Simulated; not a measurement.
# Lu2I2O2, a composed functional: a self-consistent calculation at fixed positions

Program: an electronic-structure code (development build), plane waves with its own PAW datasets. The cell is strained, with displaced atoms. It was generated, and needn't be a real material.

## Input

Lengths are in Å, energies in eV and positions fractional. Keys for the starting density, mixing and convergence are left out.

```yaml
crystal:
  lattice:
    - [3.680858, -0.029812, -0.103044]
    - [-0.029812, 3.758034, 0.097525]
    - [-0.2454, 0.232255, 9.068045]
  atoms:
    - { symbol: Lu, position: [0.719252, 0.732359, 0.383451] }
    - { symbol: Lu, position: [0.255001, 0.254768, 0.60954] }
    - { symbol: I, position: [0.249106, 0.269031, 0.172748] }
    - { symbol: I, position: [0.759695, 0.680411, 0.818826] }
    - { symbol: O, position: [0.785126, 0.2373, 0.488224] }
    - { symbol: O, position: [0.222023, 0.743242, 0.481526] }
kpoints:
  mp_grid: { grid: [5, 5, 2], shift: [0.5, 0.5, 0.5] }
magnetization:
  spin_polarized: false
scf:
  occupations: { method: fermi_dirac }
  lower_state_search: "off"
hamiltonian:
  pseudopotentials: { kind: paw }
  xc: { exchange: { rpbe: 0.82, slater: 0.18 }, correlation: vwn5 }
basis:
  ecutwfc: 420
```

## Result

- Free energy: -45776.8667 eV per cell, -7629.4778 eV per atom (its zero depends on the PAW datasets)
- Energy extrapolated to zero smearing: -45776.8667 eV per cell
- Valence electrons: 96
- k-points at the start of the run: 25
- Spin: not polarised

Electrons near each atom are the smooth valence density's integral over a sphere (radii in Å: Lu 1.40, I 1.40, O 0.95). The spheres may overlap, only waves up to 11 Å⁻¹ are summed, and the values aren't ionic charges.

| Atom | Electrons |
|---|---|
| Lu 1 | 23.44 |
| Lu 2 | 23.23 |
| I 3 | 15.26 |
| I 4 | 15.24 |
| O 5 | 5.92 |
| O 6 | 5.93 |

Long-wave Fourier components of the smooth valence density, as its integral over the cell times exp(-iG·r), in electrons:

| h k l | d, Å | Re | Im |
|---|---|---|---|
| 0 0 1 | 9.049 | -33.4 | -1.58 |
| 0 0 2 | 4.524 | 0.66 | 1.45 |
| 0 1 0 | 3.754 | -9.07 | -1.15 |
| 1 0 0 | 3.676 | -1.52 | -0.41 |
| 0 1 1 | 3.532 | 3.94 | -2.60 |
| 1 0 -1 | 3.473 | -1.77 | -2.20 |
| 0 1 -1 | 3.407 | -5.76 | 1.79 |
| 1 0 1 | 3.343 | 4.83 | 2.59 |
| 0 0 3 | 3.016 | -10.4 | -3.01 |
| 0 1 2 | 2.964 | -46.0 | -5.45 |
| 1 0 -2 | 2.932 | 49.6 | -0.33 |
| 0 1 -2 | 2.819 | 50.8 | 1.70 |
| 1 0 2 | 2.780 | -46.0 | -4.15 |
| 1 -1 0 | 2.645 | 40.4 | -1.19 |

This state isn't known to be the ground state.
